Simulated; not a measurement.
# C2H5, r2SCAN50: a self-consistent calculation at fixed positions

Program: an electronic-structure code (development build), plane waves with its own PAW datasets. The system is an isolated atom, molecule or cluster in a periodic box.

## Input

Lengths are in Å, energies in eV and positions fractional. Keys for the starting density, mixing and convergence are left out.

```yaml
crystal:
  lattice:
    - [10.611868, 0.0, 0.0]
    - [0.0, 10.070035, 0.0]
    - [0.0, 0.0, 9.586008]
  atoms:
    - { symbol: C, position: [0.426870222, 0.485761773, 0.518933987] }
    - { symbol: C, position: [0.563358365, 0.487648868, 0.451891895], spin: 1.0 }
    - { symbol: H, position: [0.400363184, 0.570592429, 0.573661023] }
    - { symbol: H, position: [0.372146841, 0.47567954, 0.418928587] }
    - { symbol: H, position: [0.419133965, 0.397584952, 0.581071413] }
    - { symbol: H, position: [0.627853159, 0.465766766, 0.529476947] }
    - { symbol: H, position: [0.58059354, 0.602415048, 0.435016949] }
kpoints:
  mp_grid: { grid: [1, 1, 1], shift: [0, 0, 0] }
magnetization:
  spin_polarized: true
scf:
  occupations: { method: fermi_dirac }
hamiltonian:
  pseudopotentials: { kind: paw }
  xc: r2scan50
basis:
  ecutwfc: 500
```

## Result

- Free energy: -581.0792 eV per cell, -83.0113 eV per atom (its zero depends on the PAW datasets)
- Valence electrons: 13
- k-points at the start of the run: 1
- Spin: collinear
- Total spin moment of the cell: about 1.0 μB

Electrons near each atom are the smooth valence density's integral over a sphere (radii in Å: C 1.06, H 0.66). The spheres may overlap, only waves up to 11 Å⁻¹ are summed, and the values aren't ionic charges. The spin moments are the program's own, from other spheres that don't overlap.

| Atom | Electrons | Spin moment, μB |
|---|---|---|
| C 1 | 4.60 | 0.00 |
| C 2 | 4.12 | 0.16 |
| H 3 | 0.94 | 0.01 |
| H 4 | 0.84 | 0.01 |
| H 5 | 0.91 | 0.00 |
| H 6 | 0.96 | 0.01 |
| H 7 | 0.78 | 0.00 |

Long-wave Fourier components of the smooth valence density, as its integral over the cell times exp(-iG·r), in electrons:

| h k l | d, Å | Re | Im |
|---|---|---|---|
| 1 0 0 | 10.612 | -10.8 | -0.76 |
| 0 1 0 | 10.070 | -11.9 | -0.61 |
| 0 0 1 | 9.586 | -11.7 | -0.52 |
| 1 1 0 | 7.305 | 9.56 | 1.18 |
| 1 -1 0 | 7.305 | 10.2 | 0.20 |
| 1 0 1 | 7.113 | 10.6 | 1.10 |
| 1 0 -1 | 7.113 | 8.88 | 0.22 |
| 0 1 1 | 6.943 | 11.0 | 1.08 |
| 0 1 -1 | 6.943 | 10.5 | 0.03 |
| 1 1 1 | 5.810 | -9.60 | -1.41 |
| 1 1 -1 | 5.810 | -7.76 | -0.69 |
| 1 -1 1 | 5.810 | -9.70 | -0.68 |
| 1 -1 -1 | 5.810 | -8.68 | 0.37 |
| 2 0 0 | 5.306 | 5.50 | 1.07 |

This state isn't known to be the ground state.
